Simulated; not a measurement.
# Ca2N, PBE: a self-consistent calculation at fixed positions

Program: an electronic-structure code (development build), plane waves with its own PAW datasets. The cell is strained, with displaced atoms. It was generated, and needn't be a real material.

## Input

Lengths are in Å, energies in eV and positions fractional. Keys for the starting density, mixing and convergence are left out.

```yaml
crystal:
  lattice:
    - [1.801356, 3.183401, -0.017817]
    - [-1.882211, 3.230083, 0.013359]
    - [-1.909616, 1.087764, 6.295552]
  atoms:
    - { symbol: Ca, position: [0.242676, 0.426669, 0.834063] }
    - { symbol: Ca, position: [0.744423, 0.479407, 0.19665] }
    - { symbol: "N", position: [0.000189, 0.003714, 0.996945] }
kpoints:
  mp_grid: { grid: [6, 6, 3], shift: [0.0, 0.5, 0.5] }
magnetization:
  spin_polarized: false
scf:
  occupations: { method: fermi_dirac }
  lower_state_search: "off"
hamiltonian:
  pseudopotentials: { kind: paw }
  xc: pbe
basis:
  ecutwfc: 420
```

## Result

- Free energy: -4019.6992 eV per cell, -1339.8997 eV per atom (its zero depends on the PAW datasets)
- Energy extrapolated to zero smearing: -4019.6806 eV per cell
- Valence electrons: 25
- k-points at the start of the run: 54
- Spin: not polarised

Electrons near each atom are the smooth valence density's integral over a sphere (radii in Å: Ca 1.40, N 1.02). The spheres may overlap, only waves up to 11 Å⁻¹ are summed, and the values aren't ionic charges.

| Atom | Electrons |
|---|---|
| Ca 1 | 8.67 |
| Ca 2 | 8.57 |
| N 3 | 4.78 |

Long-wave Fourier components of the smooth valence density, as the integral over the cell of the density times exp(-iG·r), in electrons:

| h k l | d, Å | Re | Im |
|---|---|---|---|
| 0 0 1 | 6.280 | 11.8 | -0.56 |
| 0 1 1 | 3.190 | 0.77 | -0.67 |
| 1 1 0 | 3.161 | 1.90 | -0.76 |
| 0 0 2 | 3.140 | -3.60 | 1.60 |
| 1 0 0 | 3.107 | 3.79 | -0.03 |
| 0 1 0 | 3.041 | -7.16 | -3.36 |
| 1 1 1 | 3.033 | -7.08 | -2.62 |
| 1 0 -1 | 3.009 | -6.58 | -1.48 |
| 0 1 2 | 2.681 | 11.0 | 0.81 |
| 1 1 -1 | 2.652 | 10.8 | 3.32 |
| 1 0 1 | 2.605 | 12.2 | -0.46 |
| 1 1 2 | 2.440 | -3.16 | -0.82 |
| 1 0 -2 | 2.439 | -4.20 | -1.75 |
| 0 1 -1 | 2.435 | -2.10 | -2.11 |

This state isn't known to be the ground state.
